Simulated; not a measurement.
# Pt2Si2Th, a composed functional: a self-consistent calculation at fixed positions

Program: an electronic-structure code (development build), plane waves with its own PAW datasets. The cell is a known structure type with other elements put in, at an estimated volume. It was generated, and needn't be a real material.

## Input

Lengths are in Å, energies in eV and positions fractional. Keys for the starting density, mixing and convergence are left out.

```yaml
crystal:
  lattice:
    - [0.0, 4.232312, 0.0]
    - [4.232312, 0.0, 0.0]
    - [2.116156, 2.116156, -5.090606]
  atoms:
    - { symbol: Pt, position: [0.75, 0.25, 0.5] }
    - { symbol: Pt, position: [0.25, 0.75, 0.5] }
    - { symbol: Si, position: [0.375, 0.375, 0.25] }
    - { symbol: Si, position: [0.625, 0.625, 0.75] }
    - { symbol: Th, position: [0.0, 0.0, 0.0] }
kpoints:
  mp_grid: { grid: [5, 5, 4], shift: [0.0, 0.0, 0.0] }
magnetization:
  spin_polarized: false
scf:
  occupations: { method: fermi_dirac }
  lower_state_search: "off"
hamiltonian:
  pseudopotentials: { kind: paw }
  xc: { exchange: { pbe: 0.53, rpbe: 0.47 }, correlation: pbe }
basis:
  ecutwfc: 420
```

## Result

- Free energy: -39580.7265 eV per cell, -7916.1453 eV per atom (its zero depends on the PAW datasets)
- Energy extrapolated to zero smearing: -39580.6837 eV per cell
- Valence electrons: 56
- k-points at the start of the run: 33
- Spin: not polarised

Electrons near each atom are the smooth valence density's integral over a sphere (radii in Å: Pt 1.40, Si 1.40, Th 1.40). The spheres may overlap, only waves up to 11 Å⁻¹ are summed, and the values aren't ionic charges.

| Atom | Electrons |
|---|---|
| Pt 1 | 17.22 |
| Pt 2 | 17.22 |
| Si 3 | 3.74 |
| Si 4 | 3.74 |
| Th 5 | 8.49 |

Long-wave Fourier components of the smooth valence density, as its integral over the cell times exp(-iG·r), in electrons:

| h k l | d, Å | Re | Im |
|---|---|---|---|
| 0 0 1 | 5.091 | -22.1 | 0.00 |
| 0 1 0 | 3.908 | 3.19 | 0.00 |
| 0 1 1 | 3.908 | 3.19 | 0.00 |
| 1 0 0 | 3.908 | 3.19 | 0.00 |
| 1 0 1 | 3.908 | 3.19 | 0.00 |
| 1 1 1 | 2.993 | -15.9 | 0.00 |
| 1 -1 0 | 2.993 | -15.9 | 0.00 |
| 0 1 2 | 2.648 | 3.76 | 0.00 |
| 0 1 -1 | 2.648 | 3.75 | 0.00 |
| 1 0 2 | 2.648 | 3.76 | 0.00 |
| 1 0 -1 | 2.648 | 3.75 | 0.00 |
| 1 1 0 | 2.580 | 21.1 | 0.00 |
| 1 1 2 | 2.580 | 21.1 | 0.00 |
| 1 -1 1 | 2.580 | 21.1 | 0.00 |

This state isn't known to be the ground state.
